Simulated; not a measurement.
# Au2B4Re4, PBE: a self-consistent calculation at fixed positions

Program: an electronic-structure code (development build), plane waves with its own PAW datasets. The cell is a known structure type with other elements put in, at an estimated volume. It was generated, and needn't be a real material.

## Input

Lengths are in Å, energies in eV and positions fractional. Keys for the starting density, mixing and convergence are left out.

```yaml
crystal:
  lattice:
    - [5.77311, 0.0, 0.0]
    - [0.0, 5.77311, 0.0]
    - [0.0, 0.0, 3.15296]
  atoms:
    - { symbol: Au, position: [0.0, 0.0, 0.0] }
    - { symbol: Au, position: [0.5, 0.5, 0.0] }
    - { symbol: B, position: [0.39, 0.89, 0.0] }
    - { symbol: B, position: [0.11, 0.39, 0.0] }
    - { symbol: B, position: [0.61, 0.11, 0.0] }
    - { symbol: B, position: [0.89, 0.61, 0.0] }
    - { symbol: Re, position: [0.18, 0.68, 0.5] }
    - { symbol: Re, position: [0.32, 0.18, 0.5] }
    - { symbol: Re, position: [0.82, 0.32, 0.5] }
    - { symbol: Re, position: [0.68, 0.82, 0.5] }
kpoints:
  mp_grid: { grid: [3, 3, 6], shift: [0.0, 0.0, 0.5] }
magnetization:
  spin_polarized: false
scf:
  occupations: { method: fermi_dirac }
  lower_state_search: "off"
hamiltonian:
  pseudopotentials: { kind: paw }
  xc: pbe
basis:
  ecutwfc: 420
```

## Result

- Free energy: -70389.0069 eV per cell, -7038.9007 eV per atom (its zero depends on the PAW datasets)
- Energy extrapolated to zero smearing: -70388.8983 eV per cell
- Valence electrons: 110
- k-points at the start of the run: 9
- Spin: not polarised

Electrons near each atom are the smooth valence density's integral over a sphere (radii in Å: Au 1.40, B 1.15, Re 1.40). The spheres may overlap, only waves up to 11 Å⁻¹ are summed, and the values aren't ionic charges.

| Atom | Electrons |
|---|---|
| Au 1 | 18.70 |
| Au 2 | 18.70 |
| B 3 | 3.32 |
| B 4 | 3.32 |
| B 5 | 3.32 |
| B 6 | 3.32 |
| Re 7 | 14.13 |
| Re 8 | 14.13 |
| Re 9 | 14.13 |
| Re 10 | 14.13 |

Long-wave Fourier components of the smooth valence density, as its integral over the cell times exp(-iG·r), in electrons:

| h k l | d, Å | Re | Im |
|---|---|---|---|
| 1 1 0 | 4.082 | 16.4 | 0.00 |
| 1 -1 0 | 4.082 | 16.4 | 0.00 |
| 0 0 1 | 3.153 | -4.61 | 0.00 |
| 0 2 0 | 2.887 | 3.41 | 0.00 |
| 2 0 0 | 2.887 | 3.41 | 0.00 |
| 1 2 0 | 2.582 | -16.5 | 0.00 |
| 1 -2 0 | 2.582 | 16.5 | 0.00 |
| 2 1 0 | 2.582 | 16.5 | 0.00 |
| 2 -1 0 | 2.582 | -16.5 | 0.00 |
| 1 1 1 | 2.495 | 21.7 | 0.00 |
| 1 1 -1 | 2.495 | 21.7 | 0.00 |
| 1 -1 1 | 2.495 | 21.7 | 0.00 |
| 1 -1 -1 | 2.495 | 21.7 | 0.00 |
| 0 2 1 | 2.129 | 29.0 | 0.00 |

This state isn't known to be the ground state.
